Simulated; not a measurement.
# Mn2Cl4, PBE: a self-consistent calculation at fixed positions

Program: an electronic-structure code (development build), plane waves with its own PAW datasets. The cell is strained, with displaced atoms. It was generated, and needn't be a real material.

## Input

Lengths are in Å, energies in eV and positions fractional. Keys for the starting density, mixing and convergence are left out.

```yaml
crystal:
  lattice:
    - [5.473003, 3.155895, 0.016702]
    - [-1.821415, 3.150838, 0.000638]
    - [1.837024, 1.060458, 5.787877]
  atoms:
    - { symbol: Mn, position: [0.000158, 0.000556, 0.01143] }
    - { symbol: Mn, position: [0.542274, 0.461264, 0.963138] }
    - { symbol: Cl, position: [0.235576, 0.507068, 0.769275] }
    - { symbol: Cl, position: [0.736547, 0.992009, 0.757273] }
    - { symbol: Cl, position: [0.248414, 0.031703, 0.239656] }
    - { symbol: Cl, position: [0.717704, 0.508341, 0.246216] }
kpoints:
  mp_grid: { grid: [3, 5, 3], shift: [0.5, 0.0, 0.5] }
magnetization:
  spin_polarized: false
scf:
  occupations: { method: fermi_dirac }
  lower_state_search: "off"
hamiltonian:
  pseudopotentials: { kind: paw }
  xc: pbe
basis:
  ecutwfc: 420
```

## Result

- Free energy: -12116.9960 eV per cell, -2019.4993 eV per atom (its zero depends on the PAW datasets)
- Energy extrapolated to zero smearing: -12116.7910 eV per cell
- Valence electrons: 58
- k-points at the start of the run: 23
- Spin: not polarised

Electrons near each atom are the smooth valence density's integral over a sphere (radii in Å: Mn 1.40, Cl 1.28). The spheres may overlap, only waves up to 11 Å⁻¹ are summed, and the values aren't ionic charges.

| Atom | Electrons |
|---|---|
| Mn 1 | 14.06 |
| Mn 2 | 14.31 |
| Cl 3 | 6.17 |
| Cl 4 | 6.26 |
| Cl 5 | 6.16 |
| Cl 6 | 6.19 |

Long-wave Fourier components of the smooth valence density, as the integral over the cell of the density times exp(-iG·r), in electrons:

| h k l | d, Å | Re | Im |
|---|---|---|---|
| 1 0 0 | 5.926 | -0.60 | 3.32 |
| 0 0 1 | 5.782 | 27.6 | 2.01 |
| 1 0 1 | 5.120 | -0.18 | -0.05 |
| 0 1 0 | 3.639 | 0.25 | -3.06 |
| 1 0 -1 | 3.567 | 1.49 | 4.92 |
| 2 0 1 | 3.111 | 19.4 | -4.24 |
| 1 -1 0 | 3.103 | 20.8 | -5.01 |
| 1 1 0 | 3.100 | 20.3 | -0.24 |
| 0 1 1 | 3.081 | 0.14 | -5.55 |
| 0 1 -1 | 3.080 | 0.71 | 0.48 |
| 1 0 2 | 3.048 | 0.96 | -3.53 |
| 1 -1 1 | 2.967 | 6.77 | -5.50 |
| 1 1 1 | 2.965 | 6.77 | 1.15 |
| 2 0 0 | 2.963 | 5.83 | -7.97 |

This state isn't known to be the ground state. Spin polarisation was switched off, and a magnetic state may lie much lower.
